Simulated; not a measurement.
# Bi2Se6Yb2, PBE: a self-consistent calculation at fixed positions

Program: an electronic-structure code (development build), plane waves with its own PAW datasets. The cell is a known structure type with other elements put in, then strained and with its atoms displaced. It was generated, and needn't be a real material.

## Input

Lengths are in Å, energies in eV and positions fractional. Keys for the starting density, mixing and convergence are left out.

```yaml
crystal:
  lattice:
    - [3.956319, -0.004223, -0.000456]
    - [1.985081, -6.495375, -0.001165]
    - [0.001131, -0.001417, -9.792752]
  atoms:
    - { symbol: Bi, position: [0.806509, 0.49938, 0.751938] }
    - { symbol: Bi, position: [0.237628, 0.502901, 0.247415] }
    - { symbol: Se, position: [0.349905, 0.266068, 0.946205] }
    - { symbol: Se, position: [0.573506, 0.703869, 0.433318] }
    - { symbol: Se, position: [0.684863, 0.705261, 0.08854] }
    - { symbol: Se, position: [0.306686, 0.328084, 0.572249] }
    - { symbol: Se, position: [0.177825, 0.784511, 0.749535] }
    - { symbol: Se, position: [0.877328, 0.145591, 0.263772] }
    - { symbol: Yb, position: [0.980016, 0.033421, 0.003968] }
    - { symbol: Yb, position: [0.999384, 0.008575, 0.48872] }
kpoints:
  mp_grid: { grid: [5, 3, 2], shift: [0.5, 0.5, 0.5] }
magnetization:
  spin_polarized: false
scf:
  occupations: { method: fermi_dirac }
  lower_state_search: "off"
hamiltonian:
  pseudopotentials: { kind: paw }
  xc: pbe
basis:
  ecutwfc: 420
```

## Result

- Free energy: -85203.9427 eV per cell, -8520.3943 eV per atom (its zero depends on the PAW datasets)
- Energy extrapolated to zero smearing: -85203.7319 eV per cell
- Valence electrons: 174
- k-points at the start of the run: 15
- Spin: not polarised

Electrons near each atom are the smooth valence density's integral over a sphere (radii in Å: Bi 1.40, Se 1.40, Yb 1.40). The spheres may overlap, only waves up to 11 Å⁻¹ are summed, and the values aren't ionic charges.

| Atom | Electrons |
|---|---|
| Bi 1 | 12.74 |
| Bi 2 | 12.62 |
| Se 3 | 15.22 |
| Se 4 | 15.03 |
| Se 5 | 15.02 |
| Se 6 | 15.07 |
| Se 7 | 15.08 |
| Se 8 | 15.25 |
| Yb 9 | 22.20 |
| Yb 10 | 22.20 |

Long-wave Fourier components of the smooth valence density, as its integral over the cell times exp(-iG·r), in electrons:

| h k l | d, Å | Re | Im |
|---|---|---|---|
| 0 0 1 | 9.793 | -1.21 | -4.68 |
| 0 1 0 | 6.493 | 13.0 | -2.28 |
| 0 1 1 | 5.412 | 1.43 | -12.5 |
| 0 1 -1 | 5.411 | 5.59 | 2.05 |
| 0 0 2 | 4.896 | 24.8 | -0.21 |
| 0 1 2 | 3.910 | 40.2 | -3.23 |
| 0 1 -2 | 3.909 | 34.7 | -18.2 |
| 1 1 0 | 3.787 | 28.0 | -3.38 |
| 1 0 0 | 3.782 | 27.4 | -5.52 |
| 1 1 1 | 3.532 | -10.9 | -1.86 |
| 1 1 -1 | 3.532 | -5.98 | 8.61 |
| 1 0 1 | 3.529 | 19.8 | 7.01 |
| 1 0 -1 | 3.528 | -15.8 | 6.81 |
| 0 0 3 | 3.264 | 1.77 | -6.66 |

This state isn't known to be the ground state.
